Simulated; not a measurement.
# Eu2Cr2O8, revPBE +U: a self-consistent calculation at fixed positions

Program: an electronic-structure code (development build), plane waves with its own PAW datasets. The cell matches entry 1008135 of the Crystallography Open Database, at 1.000 times its volume per atom.

## Input

Lengths are in Å, energies in eV and positions fractional. Keys for the starting density, mixing and convergence are left out.

```yaml
crystal:
  lattice:
    - [-3.61164622, 3.61164622, 3.16512814]
    - [3.61164622, -3.61164622, 3.16512814]
    - [3.61164622, 3.61164622, -3.16512814]
  symmetry: { detect: false, time_reversal: true }
  atoms:
    - { symbol: Eu, position: [0.0, 0.0, 0.0] }
    - { symbol: Eu, position: [0.75, 0.25, 0.5] }
    - { symbol: Cr, position: [0.5, 0.5, 0.0] }
    - { symbol: Cr, position: [0.25, 0.75, 0.5] }
    - { symbol: O, position: [0.514, 0.332, 0.182] }
    - { symbol: O, position: [0.082, 0.4, 0.318] }
    - { symbol: O, position: [0.15, 0.332, 0.818] }
    - { symbol: O, position: [0.082, 0.764, 0.682] }
    - { symbol: O, position: [0.236, 0.918, 0.318] }
    - { symbol: O, position: [0.668, 0.486, 0.818] }
    - { symbol: O, position: [0.6, 0.918, 0.682] }
    - { symbol: O, position: [0.668, 0.85, 0.182] }
kpoints:
  mp_grid: { grid: [4, 4, 4], shift: [0.0, 0.0, 0.0] }
magnetization:
  spin_polarized: false
scf:
  occupations: { method: methfessel_paxton, width: 0.0951 }
hamiltonian:
  pseudopotentials: { kind: paw }
  xc: revpbe
  hubbard:
    projectors: all-electron-ortho-atomic
    sites:
      - { species: Cr, l: d, u_eff: 2.9 }
      - { species: Eu, l: f, u_eff: 6.57 }
basis:
  ecutwfc: 420
```

## Result

- Free energy: -28846.9630 eV per cell, -2403.9136 eV per atom (its zero depends on the PAW datasets)
- Energy extrapolated to zero smearing: -28846.9634 eV per cell
- Valence electrons: 110
- k-points at the start of the run: 36
- Spin: not polarised

Electrons near each atom are the smooth valence density's integral over a sphere (radii in Å: Eu 1.40, Cr 1.40, O 0.95). The spheres may overlap, only waves up to 11 Å⁻¹ are summed, and the values aren't ionic charges.

| Atom | Electrons |
|---|---|
| Eu 1 | 14.63 |
| Eu 2 | 14.63 |
| Cr 3 | 16.23 |
| Cr 4 | 16.23 |
| O 5 | 5.74 |
| O 6 | 5.74 |
| O 7 | 5.74 |
| O 8 | 5.74 |
| O 9 | 5.74 |
| O 10 | 5.74 |
| O 11 | 5.74 |
| O 12 | 5.74 |

Eigenvalues of the Hubbard occupation matrices (for one spin):

- Eu 1 4f: 0.01 0.02 0.02 0.02 0.99 1.00 1.00
- Eu 2 4f: 0.01 0.02 0.02 0.02 0.99 1.00 1.00
- Cr 3 3d: 0.36 0.39 0.39 0.48 0.57
- Cr 4 3d: 0.36 0.39 0.39 0.48 0.57

Long-wave Fourier components of the smooth valence density, as its integral over the cell times exp(-iG·r), in electrons:

| h k l | d, Å | Re | Im |
|---|---|---|---|
| 0 1 0 | 4.761 | -0.61 | 0.61 |
| 0 1 -1 | 4.761 | -0.61 | -0.61 |
| 1 0 0 | 4.761 | -0.61 | -0.61 |
| 1 0 -1 | 4.761 | -0.61 | 0.61 |
| 1 -1 -1 | 3.612 | 49.1 | 0.00 |
| 1 -1 1 | 3.612 | 49.1 | 0.00 |
| 0 1 1 | 2.877 | -6.89 | -6.89 |
| 0 1 -2 | 2.877 | -6.89 | 6.89 |
| 1 0 1 | 2.877 | -6.90 | 6.90 |
| 1 0 -2 | 2.877 | -6.90 | -6.89 |
| 1 -2 0 | 2.877 | -6.89 | 6.89 |
| 1 -2 1 | 2.877 | -6.89 | -6.90 |
| 2 -1 0 | 2.877 | -6.89 | 6.89 |
| 2 -1 -1 | 2.877 | -6.89 | -6.89 |

This state isn't known to be the ground state.
